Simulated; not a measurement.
# Os2Cr4O8, a composed functional: a self-consistent calculation at fixed positions

Program: an electronic-structure code (development build), plane waves with its own PAW datasets. The cell is a known structure type with other elements put in, at an estimated volume. It was generated, and needn't be a real material.

## Input

Lengths are in Å, energies in eV and positions fractional. Keys for the starting density, mixing and convergence are left out.

```yaml
crystal:
  lattice:
    - [2.9573714, 0.0, 0.0]
    - [1.4786862, -4.88071347, 0.0]
    - [0.0, 0.0, -9.99980519]
  atoms:
    - { symbol: Os, position: [0.1128, 0.7744, 0.75] }
    - { symbol: Os, position: [0.8872, 0.2256, 0.25] }
    - { symbol: Cr, position: [0.3686, 0.2628, 0.9286] }
    - { symbol: Cr, position: [0.6314, 0.7372, 0.4286] }
    - { symbol: Cr, position: [0.6314, 0.7372, 0.0714] }
    - { symbol: Cr, position: [0.3686, 0.2628, 0.5714] }
    - { symbol: O, position: [0.0, 0.0, 0.0] }
    - { symbol: O, position: [0.0, 0.0, 0.5] }
    - { symbol: O, position: [0.4656, 0.0688, 0.75] }
    - { symbol: O, position: [0.5344, 0.9312, 0.25] }
    - { symbol: O, position: [0.264, 0.472, 0.3891] }
    - { symbol: O, position: [0.736, 0.528, 0.8891] }
    - { symbol: O, position: [0.736, 0.528, 0.6109] }
    - { symbol: O, position: [0.264, 0.472, 0.1109] }
kpoints:
  mp_grid: { grid: [6, 4, 2], shift: [0.0, 0.5, 0.5] }
magnetization:
  spin_polarized: false
scf:
  occupations: { method: fermi_dirac }
  lower_state_search: "off"
hamiltonian:
  pseudopotentials: { kind: paw }
  xc: { exchange: rpbe, correlation: pbe }
basis:
  ecutwfc: 420
```

## Result

- Free energy: -40865.6439 eV per cell, -2918.9746 eV per atom (its zero depends on the PAW datasets)
- Energy extrapolated to zero smearing: -40865.1658 eV per cell
- Valence electrons: 136
- k-points at the start of the run: 12
- Spin: not polarised

Electrons near each atom are the smooth valence density's integral over a sphere (radii in Å: Os 1.40, Cr 1.40, O 0.95). The spheres may overlap, only waves up to 11 Å⁻¹ are summed, and the values aren't ionic charges.

| Atom | Electrons |
|---|---|
| Os 1 | 14.66 |
| Os 2 | 14.66 |
| Cr 3 | 13.81 |
| Cr 4 | 13.81 |
| Cr 5 | 13.81 |
| Cr 6 | 13.81 |
| O 7 | 5.66 |
| O 8 | 5.66 |
| O 9 | 5.73 |
| O 10 | 5.73 |
| O 11 | 5.68 |
| O 12 | 5.68 |
| O 13 | 5.68 |
| O 14 | 5.68 |

Long-wave Fourier components of the smooth valence density, as its integral over the cell times exp(-iG·r), in electrons:

| h k l | d, Å | Re | Im |
|---|---|---|---|
| 0 0 2 | 5.000 | 7.83 | 0.00 |
| 0 1 0 | 4.881 | -0.57 | 0.00 |
| 0 1 1 | 4.386 | -2.16 | 0.00 |
| 0 1 -1 | 4.386 | 2.16 | 0.00 |
| 0 1 2 | 3.493 | -7.61 | 0.00 |
| 0 1 -2 | 3.493 | -7.61 | 0.00 |
| 1 0 0 | 2.830 | -12.5 | 0.00 |
| 1 1 0 | 2.830 | -12.5 | 0.00 |
| 0 1 3 | 2.753 | 44.3 | 0.00 |
| 0 1 -3 | 2.753 | -44.3 | 0.00 |
| 1 0 1 | 2.723 | 13.0 | 0.00 |
| 1 0 -1 | 2.723 | -13.0 | 0.00 |
| 1 1 1 | 2.723 | -13.0 | 0.00 |
| 1 1 -1 | 2.723 | 13.0 | 0.00 |

This state isn't known to be the ground state.
